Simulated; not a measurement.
# CdMgZr2O6, PBE: a self-consistent calculation at fixed positions

Program: an electronic-structure code (development build), plane waves with its own PAW datasets. The cell is a known structure type with other elements put in, at an estimated volume. It was generated, and needn't be a real material.

## Input

Lengths are in Å, energies in eV and positions fractional. Keys for the starting density, mixing and convergence are left out.

```yaml
crystal:
  lattice:
    - [2.574217, 4.458671, 0.0]
    - [-2.574217, 4.458671, 0.0]
    - [0.0, -2.972447, 5.619057]
  atoms:
    - { symbol: Cd, position: [0.0, 0.0, 0.0] }
    - { symbol: Mg, position: [0.5, 0.5, 0.5] }
    - { symbol: Zr, position: [0.2435, 0.2435, 0.7305] }
    - { symbol: Zr, position: [0.7565, 0.7565, 0.2695] }
    - { symbol: O, position: [0.7618, 0.7662, 0.8367] }
    - { symbol: O, position: [0.3087, 0.7618, 0.8367] }
    - { symbol: O, position: [0.7662, 0.3087, 0.8367] }
    - { symbol: O, position: [0.2382, 0.2338, 0.1633] }
    - { symbol: O, position: [0.6913, 0.2382, 0.1633] }
    - { symbol: O, position: [0.2338, 0.6913, 0.1633] }
kpoints:
  mp_grid: { grid: [4, 4, 3], shift: [0.0, 0.0, 0.0] }
magnetization:
  spin_polarized: false
scf:
  occupations: { method: fermi_dirac }
  lower_state_search: "off"
hamiltonian:
  pseudopotentials: { kind: paw }
  xc: pbe
basis:
  ecutwfc: 420
```

## Result

- Free energy: -21939.4312 eV per cell, -2193.9431 eV per atom (its zero depends on the PAW datasets)
- Energy extrapolated to zero smearing: -21939.3263 eV per cell
- Valence electrons: 90
- k-points at the start of the run: 26
- Spin: not polarised

Electrons near each atom are the smooth valence density's integral over a sphere (radii in Å: Cd 1.40, Mg 1.40, Zr 1.40, O 0.95). The spheres may overlap, only waves up to 11 Å⁻¹ are summed, and the values aren't ionic charges.

| Atom | Electrons |
|---|---|
| Cd 1 | 21.03 |
| Mg 2 | 9.02 |
| Zr 3 | 9.55 |
| Zr 4 | 9.55 |
| O 5 | 5.62 |
| O 6 | 5.62 |
| O 7 | 5.63 |
| O 8 | 5.62 |
| O 9 | 5.62 |
| O 10 | 5.63 |

Long-wave Fourier components of the smooth valence density, as its integral over the cell times exp(-iG·r), in electrons:

| h k l | d, Å | Re | Im |
|---|---|---|---|
| 0 0 1 | 5.619 | 23.8 | 0.00 |
| 1 0 0 | 4.310 | 6.64 | 0.00 |
| 0 1 0 | 4.310 | 6.64 | 0.00 |
| 1 1 -1 | 4.310 | 6.64 | 0.00 |
| 0 1 -1 | 3.941 | 16.7 | 0.00 |
| 1 0 -1 | 3.941 | 16.7 | 0.00 |
| 1 1 0 | 3.941 | 16.7 | 0.00 |
| 0 1 1 | 3.063 | 23.2 | 0.00 |
| 1 0 1 | 3.063 | 23.2 | 0.00 |
| 1 1 -2 | 3.063 | 23.2 | 0.00 |
| 0 0 2 | 2.809 | -2.78 | 0.00 |
| 0 1 -2 | 2.689 | 16.0 | 0.00 |
| 1 0 -2 | 2.689 | 16.0 | 0.00 |
| 1 1 1 | 2.689 | 16.0 | 0.00 |

This state isn't known to be the ground state.
